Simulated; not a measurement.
# Ge2Ag2Cs, a composed functional: a self-consistent calculation at fixed positions

Program: an electronic-structure code (development build), plane waves with its own PAW datasets. The cell is a known structure type with other elements put in, at an estimated volume. It was generated, and needn't be a real material.

## Input

Lengths are in Å, energies in eV and positions fractional. Keys for the starting density, mixing and convergence are left out.

```yaml
crystal:
  lattice:
    - [0.0, 4.771919, 0.0]
    - [4.771919, 0.0, 0.0]
    - [2.385959, 2.385959, -5.568975]
  atoms:
    - { symbol: Ge, position: [0.38, 0.38, 0.24] }
    - { symbol: Ge, position: [0.62, 0.62, 0.76] }
    - { symbol: Ag, position: [0.75, 0.25, 0.5] }
    - { symbol: Ag, position: [0.25, 0.75, 0.5] }
    - { symbol: Cs, position: [0.0, 0.0, 0.0] }
kpoints:
  mp_grid: { grid: [4, 4, 3], shift: [0.0, 0.0, 0.5] }
magnetization:
  spin_polarized: false
scf:
  occupations: { method: cold, width: 0.1913 }
  lower_state_search: "off"
hamiltonian:
  pseudopotentials: { kind: paw }
  xc: { exchange: { rpbe: 0.78, pbe: 0.22 }, correlation: pbesol }
basis:
  ecutwfc: 420
```

## Result

- Free energy: -29510.4236 eV per cell, -5902.0847 eV per atom (its zero depends on the PAW datasets)
- Energy extrapolated to zero smearing: -29510.4285 eV per cell
- Valence electrons: 75
- k-points at the start of the run: 17
- Spin: not polarised

Electrons near each atom are the smooth valence density's integral over a sphere (radii in Å: Ge 1.40, Ag 1.40, Cs 1.40). The spheres may overlap, only waves up to 11 Å⁻¹ are summed, and the values aren't ionic charges.

| Atom | Electrons |
|---|---|
| Ge 1 | 12.79 |
| Ge 2 | 12.79 |
| Ag 3 | 18.02 |
| Ag 4 | 18.02 |
| Cs 5 | 6.82 |

Long-wave Fourier components of the smooth valence density, as its integral over the cell times exp(-iG·r), in electrons:

| h k l | d, Å | Re | Im |
|---|---|---|---|
| 0 0 1 | 5.569 | -25.5 | 0.00 |
| 0 1 0 | 4.386 | -11.6 | 0.00 |
| 1 0 0 | 4.386 | -11.6 | 0.00 |
| 0 1 1 | 4.386 | -11.6 | 0.00 |
| 1 0 1 | 4.386 | -11.6 | 0.00 |
| 1 -1 0 | 3.374 | -3.07 | 0.00 |
| 1 1 1 | 3.374 | -3.03 | 0.00 |
| 0 1 -1 | 2.930 | 14.9 | 0.00 |
| 1 0 -1 | 2.930 | 14.9 | 0.00 |
| 0 1 2 | 2.930 | 14.9 | 0.00 |
| 1 0 2 | 2.930 | 14.9 | 0.00 |
| 1 1 0 | 2.886 | 28.5 | 0.00 |
| 1 -1 1 | 2.886 | 28.5 | 0.00 |
| 1 -1 -1 | 2.886 | 28.5 | 0.00 |

This state isn't known to be the ground state.
